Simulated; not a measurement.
# AsSc, PBE: a self-consistent calculation at fixed positions

Program: an electronic-structure code (development build), plane waves with its own PAW datasets. The cell matches entry 1527138 of the Crystallography Open Database, at 0.978 times its volume per atom.

## Input

Lengths are in Å, energies in eV and positions fractional. Keys for the starting density, mixing and convergence are left out.

```yaml
crystal:
  lattice:
    - [0.0, 2.712187, 2.712187]
    - [2.712187, 0.0, 2.712187]
    - [2.712187, 2.712187, 0.0]
  atoms:
    - { symbol: As, position: [0.5, 0.5, 0.5] }
    - { symbol: Sc, position: [0.0, 0.0, 0.0] }
kpoints:
  mp_grid: { grid: [6, 6, 6], shift: [0.0, 0.0, 0.0] }
magnetization:
  spin_polarized: false
scf:
  occupations: { method: fermi_dirac }
  lower_state_search: "off"
hamiltonian:
  pseudopotentials: { kind: paw }
  xc: pbe
basis:
  ecutwfc: 420
```

## Result

- Free energy: -6994.6977 eV per cell, -3497.3489 eV per atom (its zero depends on the PAW datasets)
- Energy extrapolated to zero smearing: -6994.6913 eV per cell
- Valence electrons: 26
- k-points at the start of the run: 16
- Spin: not polarised

Electrons near each atom are the smooth valence density's integral over a sphere (radii in Å: As 1.40, Sc 1.40). The spheres may overlap, only waves up to 11 Å⁻¹ are summed, and the values aren't ionic charges.

| Atom | Electrons |
|---|---|
| As 1 | 14.32 |
| Sc 2 | 9.63 |

Long-wave Fourier components of the smooth valence density, as its integral over the cell times exp(-iG·r), in electrons:

| h k l | d, Å | Re | Im |
|---|---|---|---|
| 0 0 1 | 3.132 | -3.88 | 0.00 |
| 0 1 0 | 3.132 | -3.88 | 0.00 |
| 1 0 0 | 3.132 | -3.88 | 0.00 |
| 1 1 1 | 3.132 | -3.88 | 0.00 |
| 0 1 1 | 2.712 | 15.2 | 0.00 |
| 1 0 1 | 2.712 | 15.2 | 0.00 |
| 1 1 0 | 2.712 | 15.2 | 0.00 |
| 1 2 1 | 1.918 | 10.6 | 0.00 |
| 2 1 1 | 1.918 | 10.6 | 0.00 |
| 0 1 -1 | 1.918 | 10.6 | 0.00 |
| 1 0 -1 | 1.918 | 10.6 | 0.00 |
| 1 1 2 | 1.918 | 10.6 | 0.00 |
| 1 -1 0 | 1.918 | 10.6 | 0.00 |
| 0 1 2 | 1.635 | -2.71 | 0.00 |

This state isn't known to be the ground state.
